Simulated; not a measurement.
# Sm4Se3O4, r2SCAN: a self-consistent calculation at fixed positions

Program: an electronic-structure code (development build), plane waves with its own PAW datasets. The cell is strained, with displaced atoms. It was generated, and needn't be a real material.

## Input

Lengths are in Å, energies in eV and positions fractional. Keys for the starting density, mixing and convergence are left out.

```yaml
crystal:
  lattice:
    - [-8.155123, 0.022774, 0.002384]
    - [0.010682, -3.988439, -0.130916]
    - [-0.007134, 2.204168, 6.278387]
  atoms:
    - { symbol: Sm, position: [0.018452, 0.005244, 0.020122] }
    - { symbol: Sm, position: [0.50644, 0.057612, 0.007528] }
    - { symbol: Sm, position: [0.754029, 0.667059, 0.371263] }
    - { symbol: Sm, position: [0.243548, 0.706703, 0.363442] }
    - { symbol: Se, position: [0.660973, 0.406082, 0.708724] }
    - { symbol: Se, position: [0.37051, 0.326883, 0.725857] }
    - { symbol: Se, position: [0.04106, 0.30976, 0.615014] }
    - { symbol: O, position: [0.742895, 0.091685, 0.175492] }
    - { symbol: O, position: [0.242485, 0.108962, 0.193282] }
    - { symbol: O, position: [0.985426, 0.590169, 0.173503] }
    - { symbol: O, position: [0.508917, 0.632037, 0.234533] }
kpoints:
  mp_grid: { grid: [3, 5, 3], shift: [0.0, 0.5, 0.5] }
magnetization:
  spin_polarized: false
scf:
  occupations: { method: fermi_dirac }
  lower_state_search: standard
hamiltonian:
  pseudopotentials: { kind: paw }
  xc: r2scan
basis:
  ecutwfc: 500
```

## Result

- Free energy: -51740.9921 eV per cell, -4703.7266 eV per atom (its zero depends on the PAW datasets)
- Energy extrapolated to zero smearing: -51740.5571 eV per cell
- Valence electrons: 136
- k-points at the start of the run: 23
- Spin: not polarised

Electrons near each atom are the smooth valence density's integral over a sphere (radii in Å: Sm 1.40, Se 1.40, O 0.95). The spheres may overlap, only waves up to 11 Å⁻¹ are summed, and the values aren't ionic charges.

| Atom | Electrons |
|---|---|
| Sm 1 | 13.84 |
| Sm 2 | 13.82 |
| Sm 3 | 13.81 |
| Sm 4 | 13.77 |
| Se 5 | 15.18 |
| Se 6 | 15.20 |
| Se 7 | 15.11 |
| O 8 | 5.73 |
| O 9 | 5.79 |
| O 10 | 5.77 |
| O 11 | 5.74 |

Long-wave Fourier components of the smooth valence density, as its integral over the cell times exp(-iG·r), in electrons:

| h k l | d, Å | Re | Im |
|---|---|---|---|
| 1 0 0 | 8.155 | -2.88 | -2.20 |
| 0 0 1 | 6.203 | -0.39 | -5.46 |
| 1 0 1 | 4.938 | -4.53 | -7.81 |
| 1 0 -1 | 4.936 | -6.34 | 9.16 |
| 2 0 0 | 4.077 | 4.57 | -9.47 |
| 0 1 -1 | 3.867 | -6.35 | 9.32 |
| 0 1 0 | 3.720 | -7.90 | -13.8 |
| 1 -1 1 | 3.501 | 4.14 | 2.03 |
| 1 1 -1 | 3.487 | 4.75 | 10.0 |
| 2 0 1 | 3.408 | 25.8 | 16.2 |
| 2 0 -1 | 3.407 | 23.2 | -11.0 |
| 1 -1 0 | 3.391 | 8.84 | -9.10 |
| 1 1 0 | 3.378 | -0.41 | -3.76 |
| 0 0 2 | 3.101 | -16.5 | -16.7 |

This state isn't known to be the ground state.
